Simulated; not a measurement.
# Pr2Co2SiP, r2SCAN: a self-consistent calculation at fixed positions

Program: an electronic-structure code (development build), plane waves with its own PAW datasets. The cell is a known structure type with other elements put in, at an estimated volume. It was generated, and needn't be a real material.

## Input

Lengths are in Å, energies in eV and positions fractional. Keys for the starting density, mixing and convergence are left out.

```yaml
crystal:
  lattice:
    - [-2.087391, 3.18441, 4.687726]
    - [4.174782, 0.0, 0.0]
    - [2.087391, 3.18441, -4.687726]
  atoms:
    - { symbol: Pr, position: [0.30991, 0.80991, 0.69009] }
    - { symbol: Pr, position: [0.69009, 0.19009, 0.30991] }
    - { symbol: Co, position: [0.7956, 0.5, 0.7956] }
    - { symbol: Co, position: [0.2044, 0.5, 0.2044] }
    - { symbol: Si, position: [0.0, 0.0, 0.0] }
    - { symbol: P, position: [0.5, 0.5, 0.5] }
kpoints:
  mp_grid: { grid: [4, 5, 4], shift: [0.5, 0.5, 0.5] }
magnetization:
  spin_polarized: false
scf:
  occupations: { method: fermi_dirac, width: 0.1106 }
  lower_state_search: standard
hamiltonian:
  pseudopotentials: { kind: paw }
  xc: r2scan
basis:
  ecutwfc: 500
```

## Result

- Free energy: -25558.4656 eV per cell, -4259.7443 eV per atom (its zero depends on the PAW datasets)
- Energy extrapolated to zero smearing: -25557.9996 eV per cell
- Valence electrons: 69
- k-points at the start of the run: 40 (the crystal's symmetry wasn't imposed)
- Spin: not polarised

Electrons near each atom are the smooth valence density's integral over a sphere (radii in Å: Pr 1.40, Co 1.39, Si 1.40, P 1.39). The spheres may overlap, only waves up to 11 Å⁻¹ are summed, and the values aren't ionic charges.

| Atom | Electrons |
|---|---|
| Pr 1 | 10.40 |
| Pr 2 | 10.40 |
| Co 3 | 17.21 |
| Co 4 | 17.21 |
| Si 5 | 3.27 |
| P 6 | 6.24 |

Long-wave Fourier components of the smooth valence density, as its integral over the cell times exp(-iG·r), in electrons:

| h k l | d, Å | Re | Im |
|---|---|---|---|
| 0 0 1 | 5.268 | 0.66 | 0.00 |
| 1 0 0 | 5.268 | 0.67 | 0.00 |
| 1 0 -1 | 4.688 | 23.0 | 0.00 |
| 0 1 0 | 3.814 | -23.5 | 0.00 |
| 1 -1 -1 | 3.814 | -23.5 | 0.00 |
| 0 1 1 | 3.491 | -17.2 | 0.00 |
| 1 -1 0 | 3.491 | -17.2 | 0.00 |
| 1 0 1 | 3.184 | -6.50 | 0.00 |
| 1 0 -2 | 2.806 | 15.2 | 0.00 |
| 2 0 -1 | 2.806 | 15.2 | 0.00 |
| 0 1 -1 | 2.800 | 2.88 | 0.00 |
| 1 1 0 | 2.800 | 2.87 | 0.00 |
| 1 -1 -2 | 2.800 | 2.88 | 0.00 |
| 2 -1 -1 | 2.800 | 2.87 | 0.00 |

This state isn't known to be the ground state.
